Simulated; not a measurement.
# CdSnBr2Se4, a composed functional: a self-consistent calculation at fixed positions

Program: an electronic-structure code (development build), plane waves with its own PAW datasets. The cell is a known structure type with other elements put in, then strained and with its atoms displaced. It was generated, and needn't be a real material.

## Input

Lengths are in Å, energies in eV and positions fractional. Keys for the starting density, mixing and convergence are left out.

```yaml
crystal:
  lattice:
    - [4.960085, 4.985565, -0.001825]
    - [4.943743, -4.969465, 0.045272]
    - [4.937603, 0.031437, -4.936959]
  atoms:
    - { symbol: Cd, position: [0.99185, 0.996016, 0.501488] }
    - { symbol: Sn, position: [0.259744, 0.745109, 0.041386] }
    - { symbol: Br, position: [0.799634, 0.168571, 0.032937] }
    - { symbol: Br, position: [0.522837, 0.496107, 0.459103] }
    - { symbol: Se, position: [0.608652, 0.85095, 0.982615] }
    - { symbol: Se, position: [0.175165, 0.348394, 0.990926] }
    - { symbol: Se, position: [0.3132, 0.074879, 0.546973] }
    - { symbol: Se, position: [0.967128, 0.749414, 0.373] }
kpoints:
  mp_grid: { grid: [3, 3, 4], shift: [0.0, 0.5, 0.0] }
magnetization:
  spin_polarized: false
scf:
  occupations: { method: fermi_dirac }
  lower_state_search: "off"
hamiltonian:
  pseudopotentials: { kind: paw }
  xc: { exchange: { pbe: 0.52, rpw86: 0.48 }, correlation: pbe }
basis:
  ecutwfc: 420
```

## Result

- Free energy: -41862.6146 eV per cell, -5232.8268 eV per atom (its zero depends on the PAW datasets)
- Energy extrapolated to zero smearing: -41862.4995 eV per cell
- Valence electrons: 112
- k-points at the start of the run: 19
- Spin: not polarised

Electrons near each atom are the smooth valence density's integral over a sphere (radii in Å: Cd 1.40, Sn 1.40, Br 1.40, Se 1.40). The spheres may overlap, only waves up to 11 Å⁻¹ are summed, and the values aren't ionic charges.

| Atom | Electrons |
|---|---|
| Cd 1 | 18.92 |
| Sn 2 | 12.50 |
| Br 3 | 5.89 |
| Br 4 | 5.89 |
| Se 5 | 15.06 |
| Se 6 | 14.73 |
| Se 7 | 14.82 |
| Se 8 | 15.35 |

Long-wave Fourier components of the smooth valence density, as its integral over the cell times exp(-iG·r), in electrons:

| h k l | d, Å | Re | Im |
|---|---|---|---|
| 0 1 0 | 5.756 | 27.2 | 14.8 |
| 1 0 1 | 5.741 | -16.4 | -11.9 |
| 1 0 0 | 5.732 | 17.0 | -18.5 |
| 0 1 1 | 5.692 | -8.47 | 7.46 |
| 1 -1 0 | 4.977 | 18.1 | 2.87 |
| 0 0 1 | 4.958 | -1.76 | -8.52 |
| 1 1 1 | 4.952 | -8.37 | -10.5 |
| 1 -1 1 | 3.530 | -32.1 | 46.4 |
| 1 1 0 | 3.517 | -3.73 | 3.81 |
| 2 0 1 | 3.516 | -30.6 | -38.1 |
| 0 2 1 | 3.505 | -34.4 | 39.2 |
| 1 -1 -1 | 3.496 | -19.4 | 44.3 |
| 1 1 2 | 3.491 | -16.5 | -12.4 |
| 2 -1 1 | 3.007 | -6.97 | -4.99 |

This state isn't known to be the ground state.
